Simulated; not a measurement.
# F6NaSbCs2, r2SCAN: a self-consistent calculation at fixed positions

Program: an electronic-structure code (development build), plane waves with its own PAW datasets. The cell is a known structure type with other elements put in, then strained and with its atoms displaced. It was generated, and needn't be a real material.

## Input

Lengths are in Å, energies in eV and positions fractional. Keys for the starting density, mixing and convergence are left out.

```yaml
crystal:
  lattice:
    - [-0.095244, 4.601117, 4.48766]
    - [4.451918, -0.078513, 4.47093]
    - [4.446677, 4.579146, -0.073273]
  atoms:
    - { symbol: F, position: [0.734765, 0.236807, 0.282953] }
    - { symbol: F, position: [0.243855, 0.791151, 0.227884] }
    - { symbol: F, position: [0.23546, 0.794779, 0.70681] }
    - { symbol: F, position: [0.754463, 0.247333, 0.762445] }
    - { symbol: F, position: [0.254732, 0.202554, 0.75808] }
    - { symbol: F, position: [0.76048, 0.790534, 0.242555] }
    - { symbol: Na, position: [0.5045, 0.502093, 0.49368] }
    - { symbol: Sb, position: [0.938518, 0.033083, 0.997768] }
    - { symbol: Cs, position: [0.261404, 0.275213, 0.22294] }
    - { symbol: Cs, position: [0.7523, 0.75957, 0.754152] }
kpoints:
  mp_grid: { grid: [4, 4, 4], shift: [0.5, 0.0, 0.5] }
magnetization:
  spin_polarized: false
scf:
  occupations: { method: fermi_dirac }
  lower_state_search: "off"
hamiltonian:
  pseudopotentials: { kind: paw }
  xc: r2scan
basis:
  ecutwfc: 500
```

## Result

- Free energy: -24227.3860 eV per cell, -2422.7386 eV per atom (its zero depends on the PAW datasets)
- Energy extrapolated to zero smearing: -24227.3860 eV per cell
- Valence electrons: 84
- k-points at the start of the run: 32
- Spin: not polarised

Electrons near each atom are the smooth valence density's integral over a sphere (radii in Å: F 0.96, Na 1.40, Sb 1.40, Cs 1.40). The spheres may overlap, only waves up to 11 Å⁻¹ are summed, and the values aren't ionic charges.

| Atom | Electrons |
|---|---|
| F 1 | 6.72 |
| F 2 | 6.69 |
| F 3 | 6.69 |
| F 4 | 6.78 |
| F 5 | 6.71 |
| F 6 | 6.79 |
| Na 7 | 8.35 |
| Sb 8 | 13.19 |
| Cs 9 | 6.69 |
| Cs 10 | 6.69 |

Long-wave Fourier components of the smooth valence density, as its integral over the cell times exp(-iG·r), in electrons:

| h k l | d, Å | Re | Im |
|---|---|---|---|
| 1 0 0 | 5.302 | 3.51 | 4.37 |
| 0 1 0 | 5.273 | 11.1 | -2.57 |
| 0 0 1 | 5.268 | 4.17 | -0.12 |
| 1 1 1 | 5.154 | 6.07 | 1.93 |
| 1 0 1 | 4.628 | 19.8 | 4.64 |
| 1 1 0 | 4.515 | 21.2 | 1.99 |
| 0 1 1 | 4.495 | 20.4 | -1.59 |
| 1 -1 0 | 3.261 | 10.2 | 1.13 |
| 0 1 -1 | 3.253 | 11.2 | -3.61 |
| 1 0 -1 | 3.218 | 11.0 | 1.63 |
| 2 1 1 | 3.212 | 10.3 | 7.07 |
| 1 1 2 | 3.189 | 11.4 | 1.71 |
| 1 2 1 | 3.154 | 12.3 | -2.95 |
| 1 -1 1 | 2.799 | 5.50 | 5.00 |

This state isn't known to be the ground state.
